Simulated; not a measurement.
# SnHg2Cl6, a composed functional: a self-consistent calculation at fixed positions

Program: an electronic-structure code (development build), plane waves with its own PAW datasets. The cell is a known structure type with other elements put in, then strained and with its atoms displaced. It was generated, and needn't be a real material.

## Input

Lengths are in Å, energies in eV and positions fractional. Keys for the starting density, mixing and convergence are left out.

```yaml
crystal:
  lattice:
    - [-0.025722, 4.838541, 4.897344]
    - [4.780965, 0.012158, 4.859464]
    - [4.848172, 4.867867, -0.055049]
  atoms:
    - { symbol: Sn, position: [0.485788, 0.497135, 0.476276] }
    - { symbol: Hg, position: [0.720828, 0.744934, 0.76224] }
    - { symbol: Hg, position: [0.225359, 0.275616, 0.222559] }
    - { symbol: Cl, position: [0.263571, 0.757362, 0.733295] }
    - { symbol: Cl, position: [0.734082, 0.265692, 0.755846] }
    - { symbol: Cl, position: [0.731345, 0.264088, 0.270272] }
    - { symbol: Cl, position: [0.259187, 0.71109, 0.268362] }
    - { symbol: Cl, position: [0.707652, 0.759149, 0.269534] }
    - { symbol: Cl, position: [0.266189, 0.27435, 0.722538] }
kpoints:
  mp_grid: { grid: [2, 2, 2], shift: [0, 0, 0] }
magnetization:
  spin_polarized: false
scf:
  occupations: { method: fermi_dirac }
hamiltonian:
  pseudopotentials: { kind: paw }
  xc:
    exchange: hjs_pbesol
    correlation: pbesol
    exx: { coeff: 0.17, omega: 0.297 }
basis:
  ecutwfc: 420
```

## Result

The hybrid ran on the mesh above. Its free energy and density were then corrected to a 3×3×3 mesh, by adding the change that a PBEsol run showed between the two meshes.

- Free energy: -39749.6107 eV per cell, -4416.6234 eV per atom (its zero depends on the PAW datasets)
- Valence electrons: 96
- k-points at the start of the run: 8
- Spin: not polarised

Electrons near each atom are the smooth valence density's integral over a sphere (radii in Å: Sn 1.40, Hg 1.40, Cl 1.28). The spheres may overlap, only waves up to 11 Å⁻¹ are summed, and the values aren't ionic charges.

| Atom | Electrons |
|---|---|
| Sn 1 | 13.02 |
| Hg 2 | 18.27 |
| Hg 3 | 18.27 |
| Cl 4 | 6.17 |
| Cl 5 | 6.14 |
| Cl 6 | 6.38 |
| Cl 7 | 6.40 |
| Cl 8 | 6.21 |
| Cl 9 | 6.33 |

Long-wave Fourier components of the smooth valence density, as its integral over the cell times exp(-iG·r), in electrons:

| h k l | d, Å | Re | Im |
|---|---|---|---|
| 0 0 1 | 5.670 | -10.6 | -1.40 |
| 1 0 0 | 5.624 | -16.1 | -1.29 |
| 1 1 1 | 5.585 | -12.3 | -2.77 |
| 0 1 0 | 5.566 | -17.5 | -0.04 |
| 1 1 0 | 4.905 | -10.7 | -1.53 |
| 1 0 1 | 4.847 | -10.5 | -2.61 |
| 0 1 1 | 4.827 | -11.3 | 2.32 |
| 1 0 -1 | 3.474 | 28.5 | 2.91 |
| 0 1 -1 | 3.454 | 27.8 | -4.82 |
| 2 1 1 | 3.442 | 26.5 | 10.4 |
| 1 1 2 | 3.435 | 26.7 | 10.3 |
| 1 2 1 | 3.408 | 27.5 | 7.47 |
| 1 -1 0 | 3.406 | 27.3 | 8.19 |
| 1 1 -1 | 2.971 | -13.4 | -0.17 |

This state isn't known to be the ground state.
